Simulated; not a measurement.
# Tl4Cl4, PBE0: a self-consistent calculation at fixed positions

Program: an electronic-structure code (development build), plane waves with its own PAW datasets. The cell is strained, with displaced atoms. It was generated, and needn't be a real material.

## Input

Lengths are in Å, energies in eV and positions fractional. Keys for the starting density, mixing and convergence are left out.

```yaml
crystal:
  lattice:
    - [3.624821, -0.065299, -3.89973]
    - [-0.020609, 7.588434, 0.10999]
    - [3.896691, 0.044691, 4.1716]
  atoms:
    - { symbol: Tl, position: [0.994866, 0.012142, 0.983617] }
    - { symbol: Tl, position: [0.977463, 0.495093, 0.004285] }
    - { symbol: Tl, position: [0.509909, 0.99933, 0.496085] }
    - { symbol: Tl, position: [0.465776, 0.491761, 0.507802] }
    - { symbol: Cl, position: [0.016766, 0.264498, 0.508654] }
    - { symbol: Cl, position: [0.015966, 0.742142, 0.493764] }
    - { symbol: Cl, position: [0.502027, 0.245911, 0.994389] }
    - { symbol: Cl, position: [0.504872, 0.769536, 0.982254] }
kpoints:
  mp_grid: { grid: [2, 2, 2], shift: [0, 0, 0] }
magnetization:
  spin_polarized: false
scf:
  occupations: { method: cold, width: 0.0122 }
hamiltonian:
  pseudopotentials: { kind: paw }
  xc: pbe0
basis:
  ecutwfc: 420
```

## Result

The hybrid ran on the mesh above. Its free energy and density were then corrected to a 4×3×3 mesh, by adding the change that a PBE run showed between the two meshes.

- Free energy: -50107.8427 eV per cell, -6263.4803 eV per atom (its zero depends on the PAW datasets)
- Valence electrons: 80
- k-points at the start of the run: 8
- Spin: not polarised

Electrons near each atom are the smooth valence density's integral over a sphere (radii in Å: Tl 1.40, Cl 1.28). The spheres may overlap, only waves up to 11 Å⁻¹ are summed, and the values aren't ionic charges.

| Atom | Electrons |
|---|---|
| Tl 1 | 11.11 |
| Tl 2 | 11.11 |
| Tl 3 | 11.10 |
| Tl 4 | 11.12 |
| Cl 5 | 6.20 |
| Cl 6 | 6.18 |
| Cl 7 | 6.19 |
| Cl 8 | 6.18 |

Long-wave Fourier components of the smooth valence density, as its integral over the cell times exp(-iG·r), in electrons:

| h k l | d, Å | Re | Im |
|---|---|---|---|
| 0 1 0 | 7.586 | 0.03 | -1.77 |
| 0 0 1 | 5.694 | -0.07 | 2.00 |
| 1 0 0 | 5.310 | 0.07 | -0.69 |
| 0 1 1 | 4.587 | 1.65 | -0.06 |
| 0 1 -1 | 4.522 | 1.26 | -1.24 |
| 1 -1 0 | 4.399 | -1.47 | 2.13 |
| 1 1 0 | 4.303 | -1.76 | 1.11 |
| 1 0 -1 | 4.027 | 15.4 | 4.22 |
| 0 2 0 | 3.793 | 15.4 | 1.44 |
| 1 0 1 | 3.754 | 15.1 | 3.68 |
| 1 -1 -1 | 3.599 | 0.99 | -3.53 |
| 1 1 -1 | 3.516 | -0.40 | -5.75 |
| 1 -1 1 | 3.374 | -0.79 | -0.28 |
| 1 1 1 | 3.355 | 0.84 | -2.71 |

This state isn't known to be the ground state.
